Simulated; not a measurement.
# LaSe2, r2SCAN: a self-consistent calculation at fixed positions

Program: an electronic-structure code (development build), plane waves with its own PAW datasets. The cell is a crystal's, with a point defect. It was generated, and needn't be a real material.

## Input

Lengths are in Å, energies in eV and positions fractional. Keys for the starting density, mixing and convergence are left out.

```yaml
crystal:
  lattice:
    - [-3.159666, 5.941702, 3.141458]
    - [3.096782, -0.001786, 3.082146]
    - [3.140721, 2.984241, -0.045725]
  atoms:
    - { symbol: La, position: [0.988726, 0.992351, 0.001539] }
    - { symbol: Se, position: [0.241943, 0.734393, 0.521975] }
    - { symbol: Se, position: [0.753408, 0.258632, 0.4988] }
kpoints:
  mp_grid: { grid: [3, 5, 5], shift: [0.0, 0.0, 0.0] }
magnetization:
  spin_polarized: false
scf:
  occupations: { method: tetrahedron }
  lower_state_search: "off"
hamiltonian:
  pseudopotentials: { kind: paw }
  xc: r2scan
basis:
  ecutwfc: 500
```

## Result

- Free energy: -17225.1137 eV per cell, -5741.7046 eV per atom (its zero depends on the PAW datasets)
- Valence electrons: 43
- k-points at the start of the run: 38
- Spin: not polarised

Electrons near each atom are the smooth valence density's integral over a sphere (radii in Å: La 1.40, Se 1.40). The spheres may overlap, only waves up to 11 Å⁻¹ are summed, and the values aren't ionic charges.

| Atom | Electrons |
|---|---|
| La 1 | 8.12 |
| Se 2 | 14.89 |
| Se 3 | 14.96 |

Long-wave Fourier components of the smooth valence density, as its integral over the cell times exp(-iG·r), in electrons:

| h k l | d, Å | Re | Im |
|---|---|---|---|
| 1 0 0 | 7.133 | 9.77 | 0.64 |
| 0 1 1 | 3.738 | 5.43 | 0.24 |
| 0 1 0 | 3.727 | 3.43 | 0.19 |
| 1 0 1 | 3.638 | 5.99 | 0.26 |
| 0 0 1 | 3.589 | -18.9 | 1.53 |
| 2 0 0 | 3.567 | -18.9 | 0.04 |
| 1 -1 0 | 3.524 | -18.9 | 0.29 |
| 1 1 1 | 3.521 | -18.9 | 1.24 |
| 1 -1 -1 | 3.134 | 26.6 | 1.44 |
| 1 1 0 | 3.119 | 26.4 | 1.31 |
| 2 0 1 | 2.978 | 25.6 | -0.28 |
| 1 0 -1 | 2.899 | 1.29 | 0.08 |
| 2 -1 0 | 2.792 | 3.40 | 0.32 |
| 2 1 1 | 2.784 | 1.70 | 0.66 |

This state isn't known to be the ground state.
